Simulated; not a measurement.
# F6AuZn, r2SCAN: a self-consistent calculation at fixed positions

Program: an electronic-structure code (development build), plane waves with its own PAW datasets. The cell is a known structure type with other elements put in, at an estimated volume, with no exact symmetry. It was generated, and needn't be a real material.

## Input

Lengths are in Å, energies in eV and positions fractional. Keys for the starting density, mixing and convergence are left out.

```yaml
crystal:
  lattice:
    - [2.40837082, 4.36176748, 0.011223]
    - [-2.37158116, 4.34052732, 0.04861309]
    - [-0.04673213, -2.86891714, 4.47222009]
  atoms:
    - { symbol: F, position: [0.276891, 0.587062, 0.757398] }
    - { symbol: F, position: [0.902383, 0.232597, 0.763606] }
    - { symbol: F, position: [0.580869, 0.879585, 0.746626] }
    - { symbol: F, position: [0.723685, 0.435547, 0.252672] }
    - { symbol: F, position: [0.105691, 0.761616, 0.220125] }
    - { symbol: F, position: [0.427445, 0.056775, 0.200413] }
    - { symbol: Au, position: [0.978019, 0.055433, 0.050387] }
    - { symbol: Zn, position: [0.52655, 0.495926, 0.545582] }
kpoints:
  mp_grid: { grid: [5, 5, 4], shift: [0.0, 0.0, 0.5] }
magnetization:
  spin_polarized: false
scf:
  occupations: { method: fermi_dirac, width: 0.0273 }
  lower_state_search: "off"
hamiltonian:
  pseudopotentials: { kind: paw }
  xc: r2scan
basis:
  ecutwfc: 500
```

## Result

- Free energy: -21339.9715 eV per cell, -2667.4964 eV per atom (its zero depends on the PAW datasets)
- Energy extrapolated to zero smearing: -21339.9646 eV per cell
- Valence electrons: 73
- k-points at the start of the run: 50
- Spin: not polarised

Electrons near each atom are the smooth valence density's integral over a sphere (radii in Å: F 0.96, Au 1.40, Zn 1.40). The spheres may overlap, only waves up to 11 Å⁻¹ are summed, and the values aren't ionic charges.

| Atom | Electrons |
|---|---|
| F 1 | 6.73 |
| F 2 | 6.83 |
| F 3 | 6.74 |
| F 4 | 6.84 |
| F 5 | 6.88 |
| F 6 | 6.70 |
| Au 7 | 18.92 |
| Zn 8 | 12.44 |

Long-wave Fourier components of the smooth valence density, as its integral over the cell times exp(-iG·r), in electrons:

| h k l | d, Å | Re | Im |
|---|---|---|---|
| 0 0 1 | 4.491 | 8.22 | -1.25 |
| 1 1 -1 | 4.123 | 3.92 | 0.11 |
| 0 1 0 | 4.010 | 4.10 | -2.06 |
| 1 0 0 | 4.006 | 1.25 | 3.45 |
| 1 1 0 | 3.679 | 25.1 | -6.64 |
| 1 0 -1 | 3.578 | 21.0 | 5.07 |
| 0 1 -1 | 3.516 | 22.8 | 2.80 |
| 0 1 1 | 2.648 | 17.0 | -8.64 |
| 1 1 -2 | 2.646 | 11.4 | 7.02 |
| 1 0 1 | 2.620 | 16.1 | -6.51 |
| 2 1 -1 | 2.489 | 6.75 | 2.53 |
| 1 2 -1 | 2.470 | -2.16 | -1.60 |
| 1 -1 0 | 2.390 | 3.00 | 3.96 |
| 1 1 1 | 2.305 | 0.67 | -0.51 |

This state isn't known to be the ground state.
